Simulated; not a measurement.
# Ag2Be4, r2SCAN: a self-consistent calculation at fixed positions

Program: an electronic-structure code (development build), plane waves with its own PAW datasets. The cell is strained, with displaced atoms. It was generated, and needn't be a real material.

## Input

Lengths are in Å, energies in eV and positions fractional. Keys for the starting density, mixing and convergence are left out.

```yaml
crystal:
  lattice:
    - [0.019158, 3.161045, 3.26731]
    - [3.092244, 0.05919, 3.227279]
    - [3.173958, 3.202728, -0.022525]
  atoms:
    - { symbol: Ag, position: [0.06121, 0.928878, 0.020801] }
    - { symbol: Ag, position: [0.22866, 0.226607, 0.275723] }
    - { symbol: Be, position: [0.60053, 0.680999, 0.589787] }
    - { symbol: Be, position: [0.165086, 0.596489, 0.61543] }
    - { symbol: Be, position: [0.681989, 0.591155, 0.084881] }
    - { symbol: Be, position: [0.587687, 0.173959, 0.527829] }
kpoints:
  mp_grid: { grid: [5, 5, 5], shift: [0.0, 0.5, 0.5] }
magnetization:
  spin_polarized: false
scf:
  occupations: { method: fermi_dirac }
  lower_state_search: "off"
hamiltonian:
  pseudopotentials: { kind: paw }
  xc: r2scan
basis:
  ecutwfc: 500
```

## Result

- Free energy: -15579.5325 eV per cell, -2596.5887 eV per atom (its zero depends on the PAW datasets)
- Energy extrapolated to zero smearing: -15579.5161 eV per cell
- Valence electrons: 46
- k-points at the start of the run: 63
- Spin: not polarised

Electrons near each atom are the smooth valence density's integral over a sphere (radii in Å: Ag 1.40, Be 1.31). The spheres may overlap, only waves up to 11 Å⁻¹ are summed, and the values aren't ionic charges.

| Atom | Electrons |
|---|---|
| Ag 1 | 18.43 |
| Ag 2 | 18.47 |
| Be 3 | 2.27 |
| Be 4 | 2.25 |
| Be 5 | 2.17 |
| Be 6 | 2.38 |

Long-wave Fourier components of the smooth valence density, as its integral over the cell times exp(-iG·r), in electrons:

| h k l | d, Å | Re | Im |
|---|---|---|---|
| 0 0 1 | 3.725 | 10.3 | -15.3 |
| 1 1 1 | 3.690 | 11.8 | 11.6 |
| 1 0 0 | 3.657 | 13.7 | -18.5 |
| 0 1 0 | 3.597 | 13.4 | -6.88 |
| 1 1 0 | 3.258 | 0.36 | -2.82 |
| 1 0 1 | 3.151 | -0.64 | -5.80 |
| 0 1 1 | 3.122 | -1.08 | 4.16 |
| 1 0 -1 | 2.277 | 18.9 | 0.49 |
| 2 1 1 | 2.272 | 18.2 | -1.70 |
| 0 1 -1 | 2.258 | 17.5 | 8.31 |
| 1 1 2 | 2.254 | 19.1 | -2.23 |
| 1 2 1 | 2.232 | 18.2 | 6.21 |
| 1 -1 0 | 2.183 | 15.6 | -7.02 |
| 1 1 -1 | 1.964 | 11.4 | -5.74 |

This state isn't known to be the ground state.
